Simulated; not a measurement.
# Zn16O16, PBE: a self-consistent calculation at fixed positions

Program: an electronic-structure code (development build), plane waves with its own PAW datasets. The cell is strained, with displaced atoms. It was generated, and needn't be a real material.

## Input

Lengths are in Å, energies in eV and positions fractional. Keys for the starting density, mixing and convergence are left out.

```yaml
crystal:
  lattice:
    - [4.879668, 2.816845, 0.023652]
    - [-3.241767, 5.614039, -0.001248]
    - [0.038857, 0.020127, 10.378885]
  atoms:
    - { symbol: Zn, position: [0.161379, 0.243126, 0.003896] }
    - { symbol: Zn, position: [0.155763, 0.263629, 0.509313] }
    - { symbol: Zn, position: [0.180101, 0.754707, 0.003504] }
    - { symbol: Zn, position: [0.179314, 0.748062, 0.499615] }
    - { symbol: Zn, position: [0.669445, 0.993374, 0.994736] }
    - { symbol: Zn, position: [0.659866, 0.009991, 0.496582] }
    - { symbol: Zn, position: [0.661141, 0.508833, 0.996754] }
    - { symbol: Zn, position: [0.661914, 0.495388, 0.509693] }
    - { symbol: Zn, position: [0.350103, 0.497816, 0.249292] }
    - { symbol: Zn, position: [0.32119, 0.506757, 0.75699] }
    - { symbol: Zn, position: [0.332857, 0.999314, 0.253242] }
    - { symbol: Zn, position: [0.322403, 0.997385, 0.750054] }
    - { symbol: Zn, position: [0.849812, 0.257568, 0.242858] }
    - { symbol: Zn, position: [0.851216, 0.253442, 0.748969] }
    - { symbol: Zn, position: [0.829437, 0.736692, 0.264109] }
    - { symbol: Zn, position: [0.840032, 0.752585, 0.750252] }
    - { symbol: O, position: [0.16982, 0.259186, 0.199944] }
    - { symbol: O, position: [0.17139, 0.266985, 0.699027] }
    - { symbol: O, position: [0.170578, 0.758547, 0.197489] }
    - { symbol: O, position: [0.156934, 0.737914, 0.689267] }
    - { symbol: O, position: [0.660751, 0.997701, 0.177824] }
    - { symbol: O, position: [0.660466, 0.993972, 0.690319] }
    - { symbol: O, position: [0.652642, 0.514682, 0.184755] }
    - { symbol: O, position: [0.671066, 0.492206, 0.704186] }
    - { symbol: O, position: [0.330998, 0.505692, 0.439389] }
    - { symbol: O, position: [0.345601, 0.503741, 0.940539] }
    - { symbol: O, position: [0.327978, 0.997607, 0.449738] }
    - { symbol: O, position: [0.334911, 0.98438, 0.94355] }
    - { symbol: O, position: [0.836778, 0.259334, 0.4371] }
    - { symbol: O, position: [0.846421, 0.258654, 0.945259] }
    - { symbol: O, position: [0.841525, 0.735821, 0.439405] }
    - { symbol: O, position: [0.835386, 0.728849, 0.938885] }
kpoints:
  mp_grid: { grid: [3, 3, 2], shift: [0.5, 0.5, 0.5] }
magnetization:
  spin_polarized: false
scf:
  occupations: { method: fermi_dirac, width: 0.0137 }
  lower_state_search: "off"
hamiltonian:
  pseudopotentials: { kind: paw }
  xc: pbe
basis:
  ecutwfc: 420
```

## Result

- Free energy: -62187.5457 eV per cell, -1943.3608 eV per atom (its zero depends on the PAW datasets)
- Energy extrapolated to zero smearing: -62187.5457 eV per cell
- Valence electrons: 288
- k-points at the start of the run: 9
- Spin: not polarised

Electrons near each atom are the smooth valence density's integral over a sphere (radii in Å: Zn 1.40, O 0.95). The spheres may overlap, only waves up to 11 Å⁻¹ are summed, and the values aren't ionic charges.

| Atom | Electrons |
|---|---|
| Zn 1 | 11.73 |
| Zn 2 | 11.77 |
| Zn 3 | 11.95 |
| Zn 4 | 12.08 |
| Zn 5 | 11.81 |
| Zn 6 | 11.68 |
| Zn 7 | 12.28 |
| Zn 8 | 11.76 |
| Zn 9 | 12.12 |
| Zn 10 | 12.17 |
| Zn 11 | 11.82 |
| Zn 12 | 11.66 |
| Zn 13 | 11.73 |
| Zn 14 | 11.93 |
| Zn 15 | 11.95 |
| Zn 16 | 11.99 |
| O 17 | 5.75 |
| O 18 | 5.77 |
| O 19 | 5.71 |
| O 20 | 5.75 |
| O 21 | 5.68 |
| O 22 | 5.69 |
| O 23 | 5.75 |
| O 24 | 5.71 |
| O 25 | 5.73 |
| O 26 | 5.75 |
| O 27 | 5.72 |
| O 28 | 5.74 |
| O 29 | 5.71 |
| O 30 | 5.71 |
| O 31 | 5.73 |
| O 32 | 5.74 |

Long-wave Fourier components of the smooth valence density, as its integral over the cell times exp(-iG·r), in electrons:

| h k l | d, Å | Re | Im |
|---|---|---|---|
| 0 0 1 | 10.379 | 0.66 | 1.43 |
| 0 1 0 | 6.483 | -4.76 | 2.19 |
| 1 0 0 | 5.634 | 0.96 | -2.94 |
| 0 1 -1 | 5.499 | 0.80 | 1.22 |
| 0 1 1 | 5.497 | 1.02 | 0.51 |
| 0 0 2 | 5.189 | -0.24 | 0.80 |
| 1 0 1 | 4.969 | -1.50 | 3.37 |
| 1 0 -1 | 4.934 | -1.69 | -1.89 |
| 1 -1 0 | 4.253 | -1.59 | 2.42 |
| 1 1 0 | 4.252 | -0.09 | -6.76 |
| 0 1 -2 | 4.052 | 5.69 | 1.38 |
| 0 1 2 | 4.051 | -1.75 | -0.43 |
| 1 -1 1 | 3.944 | 2.42 | 0.19 |
| 1 1 1 | 3.943 | -0.22 | -4.02 |

This state isn't known to be the ground state.
